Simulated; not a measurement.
# Cs2Sb2O4, a composed functional: a self-consistent calculation at fixed positions

Program: an electronic-structure code (development build), plane waves with its own PAW datasets. The cell is a known structure type with other elements put in, at an estimated volume, with no exact symmetry. It was generated, and needn't be a real material.

## Input

Lengths are in Å, energies in eV and positions fractional. Keys for the starting density, mixing and convergence are left out.

```yaml
crystal:
  lattice:
    - [3.93150686, 4.78427839, 0.0256121]
    - [3.93860254, -4.79016192, 0.03458355]
    - [2.82711254, 0.00220608, -4.62408063]
  atoms:
    - { symbol: Cs, position: [0.659599, 0.376547, 0.7464] }
    - { symbol: Cs, position: [0.359031, 0.661748, 0.229816] }
    - { symbol: Sb, position: [0.075396, 0.918748, 0.742245] }
    - { symbol: Sb, position: [0.934918, 0.091988, 0.247879] }
    - { symbol: O, position: [0.78479, 0.868523, 0.723804] }
    - { symbol: O, position: [0.129592, 0.219629, 0.813392] }
    - { symbol: O, position: [0.211681, 0.139479, 0.268883] }
    - { symbol: O, position: [0.861769, 0.775383, 0.242385] }
kpoints:
  mp_grid: { grid: [3, 3, 4], shift: [0.5, 0.5, 0.5] }
magnetization:
  spin_polarized: false
scf:
  occupations: { method: methfessel_paxton, width: 0.0473 }
  lower_state_search: "off"
hamiltonian:
  pseudopotentials: { kind: paw }
  xc:
    exchange: { pbe: { weight: 1.0, kappa: 0.551, mu: 0.2687 } }
    correlation: { pbe: { weight: 1.0, beta: 0.0597 } }
basis:
  ecutwfc: 420
```

## Result

- Free energy: -26733.5938 eV per cell, -3341.6992 eV per atom (its zero depends on the PAW datasets)
- Energy extrapolated to zero smearing: -26733.5938 eV per cell
- Valence electrons: 72
- k-points at the start of the run: 18
- Spin: not polarised

Electrons near each atom are the smooth valence density's integral over a sphere (radii in Å: Cs 1.40, Sb 1.40, O 0.95). The spheres may overlap, only waves up to 11 Å⁻¹ are summed, and the values aren't ionic charges.

| Atom | Electrons |
|---|---|
| Cs 1 | 6.72 |
| Cs 2 | 6.71 |
| Sb 3 | 13.63 |
| Sb 4 | 14.12 |
| O 5 | 5.81 |
| O 6 | 5.72 |
| O 7 | 5.88 |
| O 8 | 5.70 |

Long-wave Fourier components of the smooth valence density, as the integral over the cell of the density times exp(-iG·r), in electrons:

| h k l | d, Å | Re | Im |
|---|---|---|---|
| 0 1 0 | 5.520 | 22.6 | 0.06 |
| 1 0 0 | 5.509 | 25.0 | 0.02 |
| 1 -1 0 | 4.787 | 28.7 | 0.28 |
| 1 0 1 | 4.646 | -1.02 | -1.98 |
| 0 0 1 | 4.646 | 0.98 | -0.48 |
| 0 1 1 | 4.644 | -2.50 | -2.07 |
| 1 1 1 | 3.821 | -2.59 | -0.92 |
| 1 1 0 | 3.373 | 14.7 | -2.72 |
| 1 -1 1 | 3.337 | 13.8 | 1.59 |
| 1 -1 -1 | 3.331 | -13.2 | 1.83 |
| 0 1 -1 | 2.989 | 1.98 | -1.49 |
| 0 2 1 | 2.988 | -29.3 | 1.66 |
| 2 0 1 | 2.985 | 24.7 | -1.83 |
| 1 0 -1 | 2.985 | -0.16 | -1.24 |

This state isn't known to be the ground state.
